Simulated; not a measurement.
# In2N4Br4, a composed functional: a self-consistent calculation at fixed positions

Program: an electronic-structure code (development build), plane waves with its own PAW datasets. The cell is disordered. It was generated, and needn't be a real material.

## Input

Lengths are in Å, energies in eV and positions fractional. Keys for the starting density, mixing and convergence are left out.

```yaml
crystal:
  lattice:
    - [7.130055, 0.376966, -1.89924]
    - [-0.662109, 6.776291, 0.03306]
    - [-0.717825, -0.237549, 7.3852]
  atoms:
    - { symbol: In, position: [0.497876, 0.171079, 0.296644] }
    - { symbol: In, position: [0.963757, 0.308465, 0.702935] }
    - { symbol: "N", position: [0.708078, 0.059379, 0.912154] }
    - { symbol: "N", position: [0.349899, 0.516802, 0.997542] }
    - { symbol: "N", position: [0.56179, 0.406176, 0.786916] }
    - { symbol: "N", position: [0.921487, 0.232103, 0.252796] }
    - { symbol: Br, position: [0.694852, 0.756195, 0.59307] }
    - { symbol: Br, position: [0.227157, 0.57586, 0.38486] }
    - { symbol: Br, position: [0.105299, 0.867284, 0.978731] }
    - { symbol: Br, position: [0.756685, 0.691088, 0.154836] }
kpoints:
  mp_grid: { grid: [3, 3, 3], shift: [0.5, 0.0, 0.0] }
magnetization:
  spin_polarized: false
scf:
  occupations: { method: fermi_dirac }
  lower_state_search: "off"
hamiltonian:
  pseudopotentials: { kind: paw }
  xc: { exchange: rpw86, correlation: pbe }
basis:
  ecutwfc: 420
```

## Result

- Free energy: -24095.4013 eV per cell, -2409.5401 eV per atom (its zero depends on the PAW datasets)
- Energy extrapolated to zero smearing: -24095.1028 eV per cell
- Valence electrons: 74
- k-points at the start of the run: 14
- Spin: not polarised

Electrons near each atom are the smooth valence density's integral over a sphere (radii in Å: In 1.40, N 1.02, Br 1.40). The spheres may overlap, only waves up to 11 Å⁻¹ are summed, and the values aren't ionic charges.

| Atom | Electrons |
|---|---|
| In 1 | 11.11 |
| In 2 | 11.10 |
| N 3 | 4.02 |
| N 4 | 4.05 |
| N 5 | 4.02 |
| N 6 | 4.05 |
| Br 7 | 5.79 |
| Br 8 | 5.75 |
| Br 9 | 5.77 |
| Br 10 | 5.68 |

Long-wave Fourier components of the smooth valence density, as its integral over the cell times exp(-iG·r), in electrons:

| h k l | d, Å | Re | Im |
|---|---|---|---|
| 0 0 1 | 6.948 | 2.84 | -2.36 |
| 1 0 0 | 6.909 | -0.68 | 8.99 |
| 0 1 0 | 6.798 | -5.46 | -10.3 |
| 1 0 -1 | 6.085 | 6.61 | -11.4 |
| 1 -1 0 | 4.982 | -3.30 | 5.97 |
| 0 1 -1 | 4.947 | 2.09 | 9.29 |
| 0 1 1 | 4.775 | 4.76 | -0.69 |
| 1 1 0 | 4.720 | 0.79 | 5.87 |
| 1 -1 -1 | 4.572 | 14.6 | -6.78 |
| 1 1 -1 | 4.497 | -2.80 | -0.95 |
| 1 0 1 | 4.214 | -4.63 | 8.40 |
| 1 -1 1 | 3.672 | -4.90 | -1.06 |
| 1 0 -2 | 3.664 | -8.63 | 0.96 |
| 2 0 -1 | 3.647 | -8.50 | -2.49 |

This state isn't known to be the ground state.
